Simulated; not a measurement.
# Co2ScSn, HSE06: a self-consistent calculation at fixed positions

Program: an electronic-structure code (development build), plane waves with its own PAW datasets. The cell is strained, with displaced atoms. It was generated, and needn't be a real material.

## Input

Lengths are in Å, energies in eV and positions fractional. Keys for the starting density, mixing and convergence are left out.

```yaml
crystal:
  lattice:
    - [-0.004985, 3.068921, 3.099931]
    - [3.025284, 0.007491, 3.087455]
    - [3.070705, 3.101866, -0.03793]
  atoms:
    - { symbol: Co, position: [0.227186, 0.249215, 0.266996], spin: 3.0 }
    - { symbol: Co, position: [0.742131, 0.783318, 0.688244], spin: 3.0 }
    - { symbol: Sc, position: [0.549185, 0.471475, 0.467222] }
    - { symbol: Sn, position: [0.986861, 0.968592, 0.997291] }
kpoints:
  mp_grid: { grid: [5, 5, 5], shift: [0, 0, 0] }
magnetization:
  spin_polarized: true
scf:
  occupations: { method: gaussian, width: 0.0208 }
hamiltonian:
  pseudopotentials: { kind: paw }
  xc: hse06
basis:
  ecutwfc: 420
```

## Result

- Free energy: -18413.6971 eV per cell, -4603.4243 eV per atom (its zero depends on the PAW datasets)
- Energy extrapolated to zero smearing: -18413.6971 eV per cell
- Valence electrons: 59
- k-points at the start of the run: 63
- Spin: collinear
- Total spin moment of the cell: about 2.3 μB

Electrons near each atom are the smooth valence density's integral over a sphere (radii in Å: Co 1.39, Sc 1.40, Sn 1.40). The spheres may overlap, only waves up to 11 Å⁻¹ are summed, and the values aren't ionic charges. The spin moments are the program's own, from other spheres that don't overlap.

| Atom | Electrons | Spin moment, μB |
|---|---|---|
| Co 1 | 16.81 | 1.55 |
| Co 2 | 16.83 | 1.53 |
| Sc 3 | 9.89 | -0.27 |
| Sn 4 | 12.64 | 0.00 |

Long-wave Fourier components of the smooth valence density, as the integral over the cell of the density times exp(-iG·r), in electrons:

| h k l | d, Å | Re | Im |
|---|---|---|---|
| 0 0 1 | 3.603 | -4.46 | -2.29 |
| 1 0 0 | 3.552 | 3.72 | 3.13 |
| 1 1 1 | 3.545 | 4.26 | 2.53 |
| 0 1 0 | 3.532 | 4.93 | 0.22 |
| 1 1 0 | 3.112 | -10.8 | 1.65 |
| 1 0 1 | 3.081 | -9.66 | -5.78 |
| 0 1 1 | 3.050 | -11.2 | 3.24 |
| 0 1 -1 | 2.199 | 29.2 | -3.75 |
| 1 0 -1 | 2.196 | 29.6 | -2.75 |
| 1 1 2 | 2.182 | 28.6 | 8.36 |
| 2 1 1 | 2.181 | 29.8 | 5.83 |
| 1 2 1 | 2.161 | 29.8 | 4.50 |
| 1 -1 0 | 2.154 | 29.6 | 1.31 |
| 1 1 -1 | 1.887 | 8.15 | 1.44 |

This state isn't known to be the ground state.
